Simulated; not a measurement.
# Zn2Cr4S8, PBE: a self-consistent calculation at fixed positions

Program: an electronic-structure code (development build), plane waves with its own PAW datasets. The cell is disordered. It was generated, and needn't be a real material.

## Input

Lengths are in Å, energies in eV and positions fractional. Keys for the starting density, mixing and convergence are left out.

```yaml
crystal:
  lattice:
    - [6.199349, 1.369562, 0.681487]
    - [0.223511, 5.926237, 0.513311]
    - [0.062688, -0.628663, 6.799638]
  atoms:
    - { symbol: Zn, position: [0.174789, 0.424839, 0.004216] }
    - { symbol: Zn, position: [0.486257, 0.175576, 0.207065] }
    - { symbol: Cr, position: [0.12374, 0.027477, 0.496288] }
    - { symbol: Cr, position: [0.630597, 0.539124, 0.01239] }
    - { symbol: Cr, position: [0.324338, 0.589963, 0.654798] }
    - { symbol: Cr, position: [0.426211, 0.984915, 0.845312] }
    - { symbol: S, position: [0.521009, 0.777299, 0.360059] }
    - { symbol: S, position: [0.90983, 0.594412, 0.300312] }
    - { symbol: S, position: [0.960285, 0.454667, 0.645376] }
    - { symbol: S, position: [0.777467, 0.853222, 0.585404] }
    - { symbol: S, position: [0.67378, 0.254895, 0.693689] }
    - { symbol: S, position: [0.991335, 0.126636, 0.874631] }
    - { symbol: S, position: [0.225535, 0.807352, 0.144418] }
    - { symbol: S, position: [0.874843, 0.20553, 0.220655] }
kpoints:
  mp_grid: { grid: [3, 3, 3], shift: [0.5, 0.5, 0.0] }
magnetization:
  spin_polarized: false
scf:
  occupations: { method: fermi_dirac }
  lower_state_search: "off"
hamiltonian:
  pseudopotentials: { kind: paw }
  xc: pbe
basis:
  ecutwfc: 420
```

## Result

- Free energy: -27353.6587 eV per cell, -1953.8328 eV per atom (its zero depends on the PAW datasets)
- Energy extrapolated to zero smearing: -27353.3320 eV per cell
- Valence electrons: 128
- k-points at the start of the run: 14
- Spin: not polarised

Electrons near each atom are the smooth valence density's integral over a sphere (radii in Å: Zn 1.40, Cr 1.40, S 1.32). The spheres may overlap, only waves up to 11 Å⁻¹ are summed, and the values aren't ionic charges.

| Atom | Electrons |
|---|---|
| Zn 1 | 11.20 |
| Zn 2 | 11.07 |
| Cr 3 | 13.00 |
| Cr 4 | 12.87 |
| Cr 5 | 12.87 |
| Cr 6 | 12.94 |
| S 7 | 5.29 |
| S 8 | 5.29 |
| S 9 | 5.30 |
| S 10 | 5.31 |
| S 11 | 5.32 |
| S 12 | 5.30 |
| S 13 | 5.21 |
| S 14 | 5.27 |

Long-wave Fourier components of the smooth valence density, as its integral over the cell times exp(-iG·r), in electrons:

| h k l | d, Å | Re | Im |
|---|---|---|---|
| 0 0 1 | 6.794 | 7.57 | 6.16 |
| 1 0 0 | 6.136 | -10.6 | -14.5 |
| 0 1 0 | 5.746 | -1.25 | -4.18 |
| 1 1 0 | 4.877 | 1.85 | -12.4 |
| 1 0 1 | 4.800 | -6.31 | -0.03 |
| 0 1 -1 | 4.457 | -9.05 | -7.78 |
| 1 0 -1 | 4.342 | -21.6 | 3.64 |
| 0 1 1 | 4.321 | -19.0 | -10.7 |
| 1 1 1 | 4.065 | -8.54 | 2.91 |
| 1 1 -1 | 3.866 | -13.9 | -5.34 |
| 1 -1 0 | 3.736 | -4.09 | -0.16 |
| 0 0 2 | 3.397 | 5.50 | -10.1 |
| 1 -1 1 | 3.393 | -18.4 | -4.65 |
| 1 -1 -1 | 3.167 | 8.24 | 2.22 |

This state isn't known to be the ground state.
